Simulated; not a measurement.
# Ti2F6, r2SCAN: a self-consistent calculation at fixed positions

Program: an electronic-structure code (development build), plane waves with its own PAW datasets. The cell is a known structure type with other elements put in, at an estimated volume. It was generated, and needn't be a real material.

## Input

Lengths are in Å, energies in eV and positions fractional. Keys for the starting density, mixing and convergence are left out.

```yaml
crystal:
  lattice:
    - [4.00420417, 0.0, 0.0]
    - [0.0, 4.00420417, 0.0]
    - [0.0, 0.0, 8.00840833]
  atoms:
    - { symbol: Ti, position: [0.0, 0.0, 0.0], spin: 1.0 }
    - { symbol: Ti, position: [0.0, 0.0, 0.5], spin: 1.0 }
    - { symbol: F, position: [0.5, 0.0, 0.0] }
    - { symbol: F, position: [0.5, 0.0, 0.5] }
    - { symbol: F, position: [0.0, 0.5, 0.0] }
    - { symbol: F, position: [0.0, 0.5, 0.5] }
    - { symbol: F, position: [0.0, 0.0, 0.25] }
    - { symbol: F, position: [0.0, 0.0, 0.75] }
kpoints:
  mp_grid: { grid: [5, 5, 3], shift: [0.0, 0.0, 0.5] }
magnetization:
  spin_polarized: true
scf:
  occupations: { method: gaussian, width: 0.0765 }
hamiltonian:
  pseudopotentials: { kind: paw }
  xc: r2scan
basis:
  ecutwfc: 500
```

## Result

- Free energy: -9878.8528 eV per cell, -1234.8566 eV per atom (its zero depends on the PAW datasets)
- Energy extrapolated to zero smearing: -9878.8492 eV per cell
- Valence electrons: 66
- k-points at the start of the run: 38 (the crystal's symmetry wasn't imposed)
- Spin: collinear
- Total spin moment of the cell: about 2.0 μB

Electrons near each atom are the smooth valence density's integral over a sphere (radii in Å: Ti 1.40, F 0.96). The spheres may overlap, only waves up to 11 Å⁻¹ are summed, and the values aren't ionic charges. The spin moments are the program's own, from other spheres that don't overlap.

| Atom | Electrons | Spin moment, μB |
|---|---|---|
| Ti 1 | 11.24 | 0.75 |
| Ti 2 | 11.24 | 0.74 |
| F 3 | 6.76 | 0.00 |
| F 4 | 6.76 | 0.00 |
| F 5 | 6.76 | 0.00 |
| F 6 | 6.76 | 0.00 |
| F 7 | 6.76 | 0.01 |
| F 8 | 6.76 | 0.01 |

Long-wave Fourier components of the smooth valence density, as its integral over the cell times exp(-iG·r), in electrons:

| h k l | d, Å | Re | Im |
|---|---|---|---|
| 0 1 0 | 4.004 | 29.3 | 0.00 |
| 1 0 0 | 4.004 | 29.3 | 0.00 |
| 0 0 2 | 4.004 | 29.2 | 0.00 |
| 1 1 0 | 2.831 | 3.03 | 0.00 |
| 1 -1 0 | 2.831 | 3.03 | 0.00 |
| 0 1 2 | 2.831 | 2.96 | 0.00 |
| 0 1 -2 | 2.831 | 2.96 | 0.00 |
| 1 0 2 | 2.831 | 2.96 | 0.00 |
| 1 0 -2 | 2.831 | 2.96 | 0.00 |
| 1 1 1 | 2.670 | 0.16 | 0.00 |
| 1 1 -1 | 2.670 | 0.16 | 0.00 |
| 1 -1 1 | 2.670 | -0.16 | 0.00 |
| 1 -1 -1 | 2.670 | -0.16 | 0.00 |
| 1 1 2 | 2.312 | -16.2 | 0.00 |

This state isn't known to be the ground state.
